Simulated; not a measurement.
# Ba3In2Br2O5, r2SCAN: a self-consistent calculation at fixed positions

Program: an electronic-structure code (development build), plane waves with its own PAW datasets. The cell is strained, with displaced atoms. It was generated, and needn't be a real material.

## Input

Lengths are in Å, energies in eV and positions fractional. Keys for the starting density, mixing and convergence are left out.

```yaml
crystal:
  lattice:
    - [0.070903, 4.460525, -0.045146]
    - [4.255915, 0.070903, 0.029614]
    - [2.073425, 2.402891, -13.183379]
  atoms:
    - { symbol: Ba, position: [0.497574, 0.501056, 0.001746] }
    - { symbol: Ba, position: [0.356317, 0.343671, 0.324186] }
    - { symbol: Ba, position: [0.661753, 0.63067, 0.670315] }
    - { symbol: In, position: [0.049772, 0.087539, 0.852903] }
    - { symbol: In, position: [0.940821, 0.878632, 0.158357] }
    - { symbol: Br, position: [0.202528, 0.230946, 0.58337] }
    - { symbol: Br, position: [0.816858, 0.766126, 0.405244] }
    - { symbol: O, position: [0.588356, 0.111625, 0.826052] }
    - { symbol: O, position: [0.099911, 0.579111, 0.802771] }
    - { symbol: O, position: [0.413058, 0.884283, 0.163338] }
    - { symbol: O, position: [0.891158, 0.381431, 0.187496] }
    - { symbol: O, position: [0.037857, 0.975718, 0.986681] }
kpoints:
  mp_grid: { grid: [4, 4, 2], shift: [0.0, 0.5, 0.5] }
magnetization:
  spin_polarized: false
scf:
  occupations: { method: fermi_dirac }
  lower_state_search: "off"
hamiltonian:
  pseudopotentials: { kind: paw }
  xc: r2scan
basis:
  ecutwfc: 500
```

## Result

- Free energy: -37559.3844 eV per cell, -3129.9487 eV per atom (its zero depends on the PAW datasets)
- Energy extrapolated to zero smearing: -37559.3838 eV per cell
- Valence electrons: 100
- k-points at the start of the run: 16
- Spin: not polarised

Electrons near each atom are the smooth valence density's integral over a sphere (radii in Å: Ba 1.40, In 1.40, Br 1.40, O 0.95). The spheres may overlap, only waves up to 11 Å⁻¹ are summed, and the values aren't ionic charges.

| Atom | Electrons |
|---|---|
| Ba 1 | 7.30 |
| Ba 2 | 7.35 |
| Ba 3 | 7.35 |
| In 4 | 11.96 |
| In 5 | 11.44 |
| Br 6 | 6.18 |
| Br 7 | 6.18 |
| O 8 | 5.61 |
| O 9 | 5.62 |
| O 10 | 5.62 |
| O 11 | 5.64 |
| O 12 | 5.79 |

Long-wave Fourier components of the smooth valence density, as its integral over the cell times exp(-iG·r), in electrons:

| h k l | d, Å | Re | Im |
|---|---|---|---|
| 0 0 1 | 13.172 | 19.7 | -0.25 |
| 0 0 2 | 6.586 | -12.7 | 0.50 |
| 1 0 1 | 4.411 | 11.6 | -0.50 |
| 0 0 3 | 4.391 | -15.7 | 1.86 |
| 1 0 0 | 4.380 | 13.7 | -0.41 |
| 0 1 0 | 4.209 | 8.25 | 0.89 |
| 0 1 1 | 4.190 | 18.4 | 1.47 |
| 1 0 2 | 4.009 | 2.33 | -0.82 |
| 1 0 -1 | 3.942 | 5.40 | -1.58 |
| 0 1 -1 | 3.850 | 4.70 | 1.30 |
| 0 1 2 | 3.807 | 12.3 | 3.10 |
| 1 0 3 | 3.439 | -10.9 | 1.23 |
| 1 0 -2 | 3.369 | -6.94 | -4.17 |
| 0 1 -2 | 3.333 | -8.10 | -2.02 |

This state isn't known to be the ground state.
